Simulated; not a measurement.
# Tl4S6Zr2, PBE: a self-consistent calculation at fixed positions

Program: an electronic-structure code (development build), plane waves with its own PAW datasets. The cell is a crystal's, with a point defect. It was generated, and needn't be a real material. It carries a charge of +1 e.

## Input

Lengths are in Å, energies in eV and positions fractional. Keys for the starting density, mixing and convergence are left out.

```yaml
crystal:
  lattice:
    - [7.940678, -3.0e-06, 0.017634]
    - [-1.0e-06, 3.789077, 0.009023]
    - [-1.318459, 0.024417, 10.323172]
  atoms:
    - { symbol: Tl, position: [0.072363, 0.2421, 0.653438] }
    - { symbol: Tl, position: [0.942234, 0.739607, 0.337605] }
    - { symbol: Tl, position: [0.756927, 0.241576, 0.002165] }
    - { symbol: S, position: [0.250472, 0.748776, 0.997477] }
    - { symbol: Zr, position: [0.415034, 0.259525, 0.334267] }
    - { symbol: Zr, position: [0.58941, 0.730877, 0.657879] }
    - { symbol: S, position: [0.136458, 0.263075, 0.187299] }
    - { symbol: Tl, position: [0.859805, 0.76389, 0.811884] }
    - { symbol: S, position: [0.453573, 0.248264, 0.781249] }
    - { symbol: S, position: [0.542779, 0.755027, 0.213057] }
    - { symbol: S, position: [0.678406, 0.24895, 0.51469] }
    - { symbol: S, position: [0.307475, 0.758148, 0.488786] }
kpoints:
  mp_grid: { grid: [3, 5, 2], shift: [0.5, 0.5, 0.5] }
magnetization:
  spin_polarized: false
scf:
  occupations: { method: fermi_dirac, width: 0.0233 }
  lower_state_search: "off"
hamiltonian:
  pseudopotentials: { kind: paw }
  xc: pbe
total_charge: 1
basis:
  ecutwfc: 420
```

## Result

- Free energy: -59569.3290 eV per cell, -4964.1107 eV per atom (its zero depends on the PAW datasets)
- Energy extrapolated to zero smearing: -59569.3129 eV per cell
- Valence electrons: 111
- k-points at the start of the run: 15
- Spin: not polarised

Electrons near each atom are the smooth valence density's integral over a sphere (radii in Å: Tl 1.40, S 1.32, Zr 1.40). The spheres may overlap, only waves up to 11 Å⁻¹ are summed, and the values aren't ionic charges.

| Atom | Electrons |
|---|---|
| Tl 1 | 11.13 |
| Tl 2 | 11.12 |
| Tl 3 | 11.16 |
| S 4 | 4.75 |
| Zr 5 | 9.88 |
| Zr 6 | 10.05 |
| S 7 | 5.10 |
| Tl 8 | 11.41 |
| S 9 | 5.23 |
| S 10 | 5.26 |
| S 11 | 5.39 |
| S 12 | 5.30 |

Long-wave Fourier components of the smooth valence density, as the integral over the cell of the density times exp(-iG·r), in electrons:

| h k l | d, Å | Re | Im |
|---|---|---|---|
| 0 0 1 | 10.326 | -9.22 | 5.50 |
| 1 0 0 | 7.879 | 0.13 | 10.1 |
| 1 0 -1 | 6.678 | 15.0 | 5.30 |
| 1 0 1 | 5.918 | -6.30 | 11.0 |
| 0 0 2 | 5.163 | -11.3 | 2.46 |
| 1 0 -2 | 4.588 | 1.58 | -0.40 |
| 1 0 2 | 4.091 | -6.06 | 5.11 |
| 2 0 0 | 3.939 | 5.47 | 3.99 |
| 2 0 -1 | 3.844 | -23.6 | 6.80 |
| 0 1 0 | 3.789 | -0.24 | -0.08 |
| 0 1 1 | 3.563 | -0.55 | -1.58 |
| 0 1 -1 | 3.552 | 2.79 | -4.06 |
| 2 0 1 | 3.537 | -8.65 | 1.52 |
| 0 0 3 | 3.442 | 19.6 | 0.34 |

This state isn't known to be the ground state.
